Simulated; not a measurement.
# Nd2As2, PBE: a self-consistent calculation at fixed positions

Program: an electronic-structure code (development build), plane waves with its own PAW datasets. The cell is strained, with displaced atoms. It was generated, and needn't be a real material.

## Input

Lengths are in Å, energies in eV and positions fractional. Keys for the starting density, mixing and convergence are left out.

```yaml
crystal:
  lattice:
    - [-2.985556, 0.096806, 2.912431]
    - [3.172064, -0.061249, 3.098939]
    - [-0.158055, 5.996583, 0.035557]
  atoms:
    - { symbol: Nd, position: [0.016916, 0.989568, 0.001593] }
    - { symbol: Nd, position: [0.513396, 0.511931, 0.504996] }
    - { symbol: As, position: [0.018671, 0.011762, 0.492531] }
    - { symbol: As, position: [0.47763, 0.498643, 0.015612] }
kpoints:
  mp_grid: { grid: [4, 4, 3], shift: [0.5, 0.5, 0.0] }
magnetization:
  spin_polarized: false
scf:
  occupations: { method: fermi_dirac }
  lower_state_search: "off"
hamiltonian:
  pseudopotentials: { kind: paw }
  xc: pbe
basis:
  ecutwfc: 420
```

## Result

- Free energy: -24376.7074 eV per cell, -6094.1768 eV per atom (its zero depends on the PAW datasets)
- Energy extrapolated to zero smearing: -24376.0706 eV per cell
- Valence electrons: 58
- k-points at the start of the run: 24
- Spin: not polarised

Electrons near each atom are the smooth valence density's integral over a sphere (radii in Å: Nd 1.40, As 1.40). The spheres may overlap, only waves up to 11 Å⁻¹ are summed, and the values aren't ionic charges.

| Atom | Electrons |
|---|---|
| Nd 1 | 11.48 |
| Nd 2 | 11.47 |
| As 3 | 14.14 |
| As 4 | 14.14 |

Long-wave Fourier components of the smooth valence density, as its integral over the cell times exp(-iG·r), in electrons:

| h k l | d, Å | Re | Im |
|---|---|---|---|
| 0 0 1 | 5.990 | -0.04 | -1.72 |
| 0 1 0 | 4.432 | -0.02 | 0.31 |
| 1 0 0 | 4.166 | 0.02 | -3.33 |
| 0 1 -1 | 3.611 | -6.54 | 0.42 |
| 0 1 1 | 3.517 | -6.72 | 0.91 |
| 1 0 1 | 3.496 | -6.80 | -1.49 |
| 1 0 -1 | 3.350 | -6.42 | -1.91 |
| 1 -1 0 | 3.071 | 33.7 | -0.29 |
| 1 1 0 | 3.001 | 32.8 | -1.71 |
| 0 0 2 | 2.995 | 32.9 | -1.56 |
| 1 -1 1 | 2.793 | -0.10 | -0.54 |
| 1 1 1 | 2.699 | 0.18 | 2.59 |
| 1 -1 -1 | 2.676 | -0.28 | 1.94 |
| 1 1 -1 | 2.668 | 0.03 | 4.98 |

This state isn't known to be the ground state.
